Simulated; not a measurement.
# O6Te2, HSE06: a self-consistent calculation at fixed positions

Program: an electronic-structure code (development build), plane waves with its own PAW datasets. The cell is strained, with displaced atoms. It was generated, and needn't be a real material.

## Input

Lengths are in Å, energies in eV and positions fractional. Keys for the starting density, mixing and convergence are left out.

```yaml
crystal:
  lattice:
    - [2.310031, -4.313662, -0.001892]
    - [0.007679, 2.77954, -4.036437]
    - [5.192305, 0.011579, -0.001887]
  atoms:
    - { symbol: O, position: [0.11, 0.762364, 0.74562] }
    - { symbol: O, position: [0.499194, 0.34931, 0.750754] }
    - { symbol: O, position: [0.869927, 0.109845, 0.768046] }
    - { symbol: O, position: [0.907823, 0.246693, 0.252015] }
    - { symbol: O, position: [0.515906, 0.67653, 0.254477] }
    - { symbol: O, position: [0.108179, 0.838763, 0.241113] }
    - { symbol: Te, position: [0.028287, 0.985269, 0.985027] }
    - { symbol: Te, position: [0.957092, 0.485251, 0.518126] }
kpoints:
  mp_grid: { grid: [3, 3, 3], shift: [0, 0, 0] }
magnetization:
  spin_polarized: false
scf:
  occupations: { method: fermi_dirac, width: 0.1467 }
hamiltonian:
  pseudopotentials: { kind: paw }
  xc: hse06
basis:
  ecutwfc: 420
```

## Result

The hybrid ran on the mesh above. Its free energy and density were then corrected to a 5×5×4 mesh, by adding the change that a PBE run showed between the two meshes.

- Free energy: -17360.2467 eV per cell, -2170.0308 eV per atom (its zero depends on the PAW datasets)
- Valence electrons: 68
- k-points at the start of the run: 14
- Spin: not polarised

Electrons near each atom are the smooth valence density's integral over a sphere (radii in Å: O 0.95, Te 1.40). The spheres may overlap, only waves up to 11 Å⁻¹ are summed, and the values aren't ionic charges.

| Atom | Electrons |
|---|---|
| O 1 | 6.07 |
| O 2 | 6.14 |
| O 3 | 5.85 |
| O 4 | 5.90 |
| O 5 | 5.88 |
| O 6 | 6.04 |
| Te 7 | 16.38 |
| Te 8 | 15.85 |

Long-wave Fourier components of the smooth valence density, as its integral over the cell times exp(-iG·r), in electrons:

| h k l | d, Å | Re | Im |
|---|---|---|---|
| 0 0 1 | 4.356 | 0.59 | 2.20 |
| 0 1 0 | 4.037 | 1.94 | 1.56 |
| 1 -1 0 | 4.035 | -0.44 | -4.35 |
| 1 0 1 | 4.033 | 0.38 | -3.13 |
| 0 1 1 | 3.564 | 26.7 | 2.20 |
| 1 0 0 | 3.558 | 25.2 | 1.48 |
| 1 -1 1 | 3.553 | 26.9 | 0.00 |
| 1 -1 -1 | 2.590 | 9.59 | -1.19 |
| 1 0 2 | 2.588 | 10.4 | 0.03 |
| 0 1 -1 | 2.587 | 11.4 | 0.78 |
| 1 1 1 | 2.451 | 3.50 | 3.79 |
| 1 -2 0 | 2.450 | 5.47 | -0.22 |
| 2 -1 1 | 2.447 | 5.02 | 0.14 |
| 0 1 2 | 2.228 | -0.42 | 2.08 |

This state isn't known to be the ground state.
